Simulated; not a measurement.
# S4CrTa2, a composed functional: a self-consistent calculation at fixed positions

Program: an electronic-structure code (development build), plane waves with its own PAW datasets. The cell is a known structure type with other elements put in, at an estimated volume. It was generated, and needn't be a real material.

## Input

Lengths are in Å, energies in eV and positions fractional. Keys for the starting density, mixing and convergence are left out.

```yaml
crystal:
  lattice:
    - [0.0, 3.297285, 0.0]
    - [3.764484, -1.648642, 5.204747]
    - [2.880289, 0.0, -5.204747]
  atoms:
    - { symbol: S, position: [0.6353, 0.2706, 0.9746] }
    - { symbol: S, position: [0.3647, 0.7294, 0.0254] }
    - { symbol: Cr, position: [0.0, 0.0, 0.0] }
    - { symbol: S, position: [0.899, 0.798, 0.554] }
    - { symbol: S, position: [0.101, 0.202, 0.446] }
    - { symbol: Ta, position: [0.2575, 0.515, 0.32] }
    - { symbol: Ta, position: [0.7425, 0.485, 0.68] }
kpoints:
  mp_grid: { grid: [6, 3, 4], shift: [0.0, 0.0, 0.0] }
magnetization:
  spin_polarized: false
scf:
  occupations: { method: fermi_dirac }
  lower_state_search: "off"
hamiltonian:
  pseudopotentials: { kind: paw }
  xc: { exchange: { rpw86: 0.77, slater: 0.23 }, correlation: lyp }
basis:
  ecutwfc: 420
```

## Result

- Free energy: -26791.4705 eV per cell, -3827.3529 eV per atom (its zero depends on the PAW datasets)
- Energy extrapolated to zero smearing: -26791.3831 eV per cell
- Valence electrons: 64
- k-points at the start of the run: 38
- Spin: not polarised

Electrons near each atom are the smooth valence density's integral over a sphere (radii in Å: S 1.32, Cr 1.40, Ta 1.40). The spheres may overlap, only waves up to 11 Å⁻¹ are summed, and the values aren't ionic charges.

| Atom | Electrons |
|---|---|
| S 1 | 5.56 |
| S 2 | 5.56 |
| Cr 3 | 13.51 |
| S 4 | 5.69 |
| S 5 | 5.69 |
| Ta 6 | 11.53 |
| Ta 7 | 11.53 |

Long-wave Fourier components of the smooth valence density, as its integral over the cell times exp(-iG·r), in electrons:

| h k l | d, Å | Re | Im |
|---|---|---|---|
| 0 1 0 | 5.814 | -7.07 | 0.00 |
| 0 0 1 | 5.384 | 3.69 | 0.00 |
| 0 1 -1 | 5.205 | 16.7 | 0.00 |
| 0 1 1 | 3.311 | 14.0 | 0.00 |
| 0 2 -1 | 3.186 | 6.42 | 0.00 |
| 1 0 0 | 3.172 | 9.87 | 0.00 |
| 1 -1 0 | 3.172 | 9.88 | 0.00 |
| 0 1 -2 | 2.972 | 14.2 | 0.00 |
| 0 2 0 | 2.907 | 12.6 | 0.00 |
| 1 0 -1 | 2.883 | 15.3 | 0.00 |
| 1 -1 1 | 2.883 | 15.3 | 0.00 |
| 0 0 2 | 2.692 | 8.98 | 0.00 |
| 1 0 1 | 2.604 | -8.08 | 0.00 |
| 1 -1 -1 | 2.604 | -8.08 | 0.00 |

This state isn't known to be the ground state.
